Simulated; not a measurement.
# C2OH3, a composed functional: a self-consistent calculation at fixed positions

Program: an electronic-structure code (development build), plane waves with its own PAW datasets. The system is an isolated atom, molecule or cluster in a periodic box.

## Input

Lengths are in Å, energies in eV and positions fractional. Keys for the starting density, mixing and convergence are left out.

```yaml
crystal:
  lattice:
    - [11.163511, 0.0, 0.0]
    - [0.0, 8.905436, 0.0]
    - [0.0, 0.0, 10.352006]
  atoms:
    - { symbol: C, position: [0.536670548, 0.525648999, 0.525308669] }
    - { symbol: O, position: [0.64090331, 0.540689534, 0.448493437], spin: 1.0 }
    - { symbol: C, position: [0.4375172, 0.474179894, 0.472275967] }
    - { symbol: H, position: [0.539732911, 0.550895247, 0.627935886] }
    - { symbol: H, position: [0.433144504, 0.449104753, 0.372064114] }
    - { symbol: H, position: [0.35909669, 0.456095269, 0.531086023] }
kpoints:
  mp_grid: { grid: [1, 1, 1], shift: [0, 0, 0] }
magnetization:
  spin_polarized: true
scf:
  occupations: { method: fermi_dirac, width: 0.0316 }
hamiltonian:
  pseudopotentials: { kind: paw }
  xc: { exchange: pbe, correlation: pbe, exx: { coeff: 0.101 } }
basis:
  ecutwfc: 420
```

## Result

- Free energy: -1114.0283 eV per cell, -185.6714 eV per atom (its zero depends on the PAW datasets)
- Valence electrons: 17
- k-points at the start of the run: 1
- Spin: collinear
- Total spin moment of the cell: about 1.0 μB

Electrons near each atom are the smooth valence density's integral over a sphere (radii in Å: C 1.06, O 0.95, H 0.66). The spheres may overlap, only waves up to 11 Å⁻¹ are summed, and the values aren't ionic charges. The spin moments are the program's own, from other spheres that don't overlap.

| Atom | Electrons | Spin moment, μB |
|---|---|---|
| C 1 | 4.75 | -0.03 |
| O 2 | 5.57 | 0.41 |
| C 3 | 4.61 | 0.09 |
| H 4 | 0.88 | 0.00 |
| H 5 | 0.90 | 0.00 |
| H 6 | 0.88 | 0.00 |

Long-wave Fourier components of the smooth valence density, as its integral over the cell times exp(-iG·r), in electrons:

| h k l | d, Å | Re | Im |
|---|---|---|---|
| 1 0 0 | 11.164 | -13.3 | 3.28 |
| 0 0 1 | 10.352 | -15.3 | -1.84 |
| 0 1 0 | 8.905 | -15.7 | 1.27 |
| 1 0 1 | 7.591 | 12.8 | -1.91 |
| 1 0 -1 | 7.591 | 11.2 | -4.08 |
| 1 1 0 | 6.962 | 10.4 | -3.85 |
| 1 -1 0 | 6.962 | 14.1 | -2.25 |
| 0 1 1 | 6.751 | 14.1 | 0.56 |
| 0 1 -1 | 6.751 | 14.2 | -2.87 |
| 1 1 1 | 5.777 | -9.98 | 2.86 |
| 1 1 -1 | 5.777 | -8.84 | 4.15 |
| 1 -1 1 | 5.777 | -13.7 | 0.68 |
| 1 -1 -1 | 5.777 | -11.8 | 3.43 |
| 2 0 0 | 5.582 | 5.35 | -3.48 |

This state isn't known to be the ground state.
